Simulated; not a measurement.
# Mg3S4, PBE: a self-consistent calculation at fixed positions

Program: an electronic-structure code (development build), plane waves with its own PAW datasets. The cell is a known structure type with other elements put in, then strained and with its atoms displaced. It was generated, and needn't be a real material.

## Input

Lengths are in Å, energies in eV and positions fractional. Keys for the starting density, mixing and convergence are left out.

```yaml
crystal:
  lattice:
    - [0.00964, 3.417573, -0.052728]
    - [6.462044, -1.690283, -0.293287]
    - [2.876432, 0.092424, -5.515017]
  atoms:
    - { symbol: Mg, position: [0.762535, 0.481763, 0.323596] }
    - { symbol: Mg, position: [0.247448, 0.515502, 0.682354] }
    - { symbol: Mg, position: [0.976254, 0.998951, 0.998715] }
    - { symbol: S, position: [0.093613, 0.197272, 0.583177] }
    - { symbol: S, position: [0.872038, 0.769441, 0.455268] }
    - { symbol: S, position: [0.63192, 0.280995, 0.045504] }
    - { symbol: S, position: [0.343094, 0.702653, 0.981981] }
kpoints:
  mp_grid: { grid: [6, 3, 4], shift: [0.5, 0.5, 0.0] }
magnetization:
  spin_polarized: false
scf:
  occupations: { method: fermi_dirac }
  lower_state_search: "off"
hamiltonian:
  pseudopotentials: { kind: paw }
  xc: pbe
basis:
  ecutwfc: 420
```

## Result

- Free energy: -9384.3115 eV per cell, -1340.6159 eV per atom (its zero depends on the PAW datasets)
- Energy extrapolated to zero smearing: -9384.2178 eV per cell
- Valence electrons: 54
- k-points at the start of the run: 36
- Spin: not polarised

Electrons near each atom are the smooth valence density's integral over a sphere (radii in Å: Mg 1.40, S 1.32). The spheres may overlap, only waves up to 11 Å⁻¹ are summed, and the values aren't ionic charges.

| Atom | Electrons |
|---|---|
| Mg 1 | 9.41 |
| Mg 2 | 9.48 |
| Mg 3 | 9.34 |
| S 4 | 5.44 |
| S 5 | 5.47 |
| S 6 | 5.26 |
| S 7 | 5.30 |

Long-wave Fourier components of the smooth valence density, as its integral over the cell times exp(-iG·r), in electrons:

| h k l | d, Å | Re | Im |
|---|---|---|---|
| 0 1 0 | 5.586 | -8.82 | 0.03 |
| 0 1 1 | 5.501 | 12.1 | 0.18 |
| 0 0 1 | 5.364 | 1.66 | 0.47 |
| 1 -1 0 | 3.276 | 6.18 | 1.07 |
| 1 0 0 | 3.258 | 8.93 | 1.29 |
| 0 2 1 | 3.237 | 5.27 | 0.62 |
| 0 1 -1 | 3.154 | 11.2 | -0.64 |
| 0 1 2 | 3.108 | 11.0 | 0.77 |
| 1 0 1 | 3.033 | 14.7 | 0.53 |
| 1 -1 -1 | 2.957 | 15.7 | 0.06 |
| 0 2 0 | 2.793 | 12.0 | -1.03 |
| 0 2 2 | 2.750 | -10.8 | 0.74 |
| 0 0 2 | 2.682 | 4.86 | -0.94 |
| 1 1 1 | 2.671 | 1.63 | 2.13 |

This state isn't known to be the ground state.
